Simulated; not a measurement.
# Co2C2O6, r2SCAN: a self-consistent calculation at fixed positions

Program: an electronic-structure code (development build), plane waves with its own PAW datasets. The cell is strained, with displaced atoms. It was generated, and needn't be a real material.

## Input

Lengths are in Å, energies in eV and positions fractional. Keys for the starting density, mixing and convergence are left out.

```yaml
crystal:
  lattice:
    - [4.654913, 0.027329, 0.004156]
    - [-2.303789, 4.029174, -0.007998]
    - [-0.011332, -2.702536, 5.039375]
  atoms:
    - { symbol: Co, position: [0.002986, 0.002883, 0.00176], spin: 3.0 }
    - { symbol: Co, position: [0.501221, 7.7e-05, 0.496732], spin: 3.0 }
    - { symbol: C, position: [0.249805, 0.495658, 0.752434] }
    - { symbol: C, position: [0.752581, 0.505215, 0.248543] }
    - { symbol: O, position: [0.525507, 0.50089, 0.749192] }
    - { symbol: O, position: [0.250722, 0.777839, 0.748783] }
    - { symbol: O, position: [0.976275, 0.227511, 0.756898] }
    - { symbol: O, position: [0.471439, 0.496437, 0.249295] }
    - { symbol: O, position: [0.747348, 0.223821, 0.247099] }
    - { symbol: O, position: [0.026513, 0.780253, 0.250907] }
kpoints:
  mp_grid: { grid: [5, 5, 4], shift: [0.0, 0.0, 0.0] }
magnetization:
  spin_polarized: true
scf:
  occupations: { method: fermi_dirac, width: 0.0353 }
hamiltonian:
  pseudopotentials: { kind: paw }
  xc: r2scan
basis:
  ecutwfc: 500
```

## Result

- Free energy: -14176.0974 eV per cell, -1417.6097 eV per atom (its zero depends on the PAW datasets)
- Energy extrapolated to zero smearing: -14176.0974 eV per cell
- Valence electrons: 78
- k-points at the start of the run: 51
- Spin: collinear
- Total spin moment of the cell: about 0.0 μB

Electrons near each atom are the smooth valence density's integral over a sphere (radii in Å: Co 1.39, C 1.06, O 0.95). The spheres may overlap, only waves up to 11 Å⁻¹ are summed, and the values aren't ionic charges. The spin moments are the program's own, from other spheres that don't overlap.

| Atom | Electrons | Spin moment, μB |
|---|---|---|
| Co 1 | 16.31 | 2.59 |
| Co 2 | 16.26 | -2.59 |
| C 3 | 5.89 | 0.00 |
| C 4 | 5.91 | 0.00 |
| O 5 | 6.03 | 0.00 |
| O 6 | 5.97 | 0.00 |
| O 7 | 6.02 | 0.00 |
| O 8 | 6.01 | 0.00 |
| O 9 | 6.00 | 0.00 |
| O 10 | 6.02 | 0.00 |

Long-wave Fourier components of the smooth valence density, as the integral over the cell of the density times exp(-iG·r), in electrons:

| h k l | d, Å | Re | Im |
|---|---|---|---|
| 0 0 1 | 5.035 | 0.34 | -0.46 |
| 1 0 0 | 3.916 | -0.05 | -0.35 |
| 1 -1 0 | 3.876 | 0.18 | -0.01 |
| 1 0 -1 | 3.572 | 15.7 | -0.36 |
| 0 1 0 | 3.560 | 15.6 | -0.36 |
| 1 -1 1 | 3.549 | 15.3 | 0.18 |
| 0 1 -2 | 2.764 | 32.8 | -0.45 |
| 1 0 1 | 2.764 | 33.3 | -0.06 |
| 1 -1 -1 | 2.746 | 33.0 | 0.13 |
| 0 0 2 | 2.518 | -4.11 | 0.34 |
| 1 0 -2 | 2.422 | -0.04 | 0.27 |
| 1 -1 2 | 2.417 | -0.48 | -0.42 |
| 0 1 1 | 2.417 | -0.02 | -0.98 |
| 1 1 -1 | 2.344 | 14.8 | -0.54 |

This state isn't known to be the ground state.
